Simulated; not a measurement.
# YTi, PBE: a self-consistent calculation at fixed positions

Program: an electronic-structure code (development build), plane waves with its own PAW datasets. The system is an isolated atom, molecule or cluster in a periodic box.

## Input

Lengths are in Å, energies in eV and positions fractional. Keys for the starting density, mixing and convergence are left out.

```yaml
crystal:
  lattice:
    - [12.93431, 0.0, 0.0]
    - [0.0, 10.927674, 0.0]
    - [0.0, 0.0, 14.116742]
  atoms:
    - { symbol: "Y", position: [0.615352688, 0.48167656, 0.356839879], spin: 1.0 }
    - { symbol: Ti, position: [0.384647312, 0.51832344, 0.643160121], spin: 2.0 }
kpoints:
  mp_grid: { grid: [1, 1, 1], shift: [0.0, 0.0, 0.0] }
magnetization:
  spin_polarized: true
scf:
  occupations: { method: gaussian, width: 0.0121 }
hamiltonian:
  pseudopotentials: { kind: paw }
  xc: pbe
basis:
  ecutwfc: 420
```

## Result

- Free energy: -6339.0964 eV per cell, -3169.5482 eV per atom (its zero depends on the PAW datasets)
- Energy extrapolated to zero smearing: -6339.0964 eV per cell
- Valence electrons: 23
- k-points at the start of the run: 1
- Spin: collinear
- Total spin moment of the cell: about 3.0 μB

Electrons near each atom are the smooth valence density's integral over a sphere (radii in Å: Y 1.40, Ti 1.40). The spheres may overlap, only waves up to 11 Å⁻¹ are summed, and the values aren't ionic charges. The spin moments are the program's own, from other spheres that don't overlap.

| Atom | Electrons | Spin moment, μB |
|---|---|---|
| Y 1 | 8.66 | 0.49 |
| Ti 2 | 10.39 | 2.39 |

Long-wave Fourier components of the smooth valence density, as its integral over the cell times exp(-iG·r), in electrons:

| h k l | d, Å | Re | Im |
|---|---|---|---|
| 0 0 1 | 14.117 | -13.8 | 1.03 |
| 1 0 0 | 12.934 | -16.4 | -0.89 |
| 0 1 0 | 10.928 | -21.3 | 0.16 |
| 1 0 1 | 9.537 | 20.7 | -0.25 |
| 1 0 -1 | 9.537 | -1.03 | 1.45 |
| 0 1 1 | 8.641 | 11.0 | -1.26 |
| 0 1 -1 | 8.641 | 14.7 | 1.04 |
| 1 1 0 | 8.347 | 16.9 | 0.85 |
| 1 -1 0 | 8.347 | 13.7 | 1.11 |
| 1 1 1 | 7.185 | -19.0 | 0.45 |
| 1 1 -1 | 7.185 | -1.31 | -1.57 |
| 1 -1 1 | 7.185 | -19.8 | 0.09 |
| 1 -1 -1 | 7.185 | 3.23 | -1.57 |
| 0 0 2 | 7.058 | -4.37 | -1.56 |

This state isn't known to be the ground state.
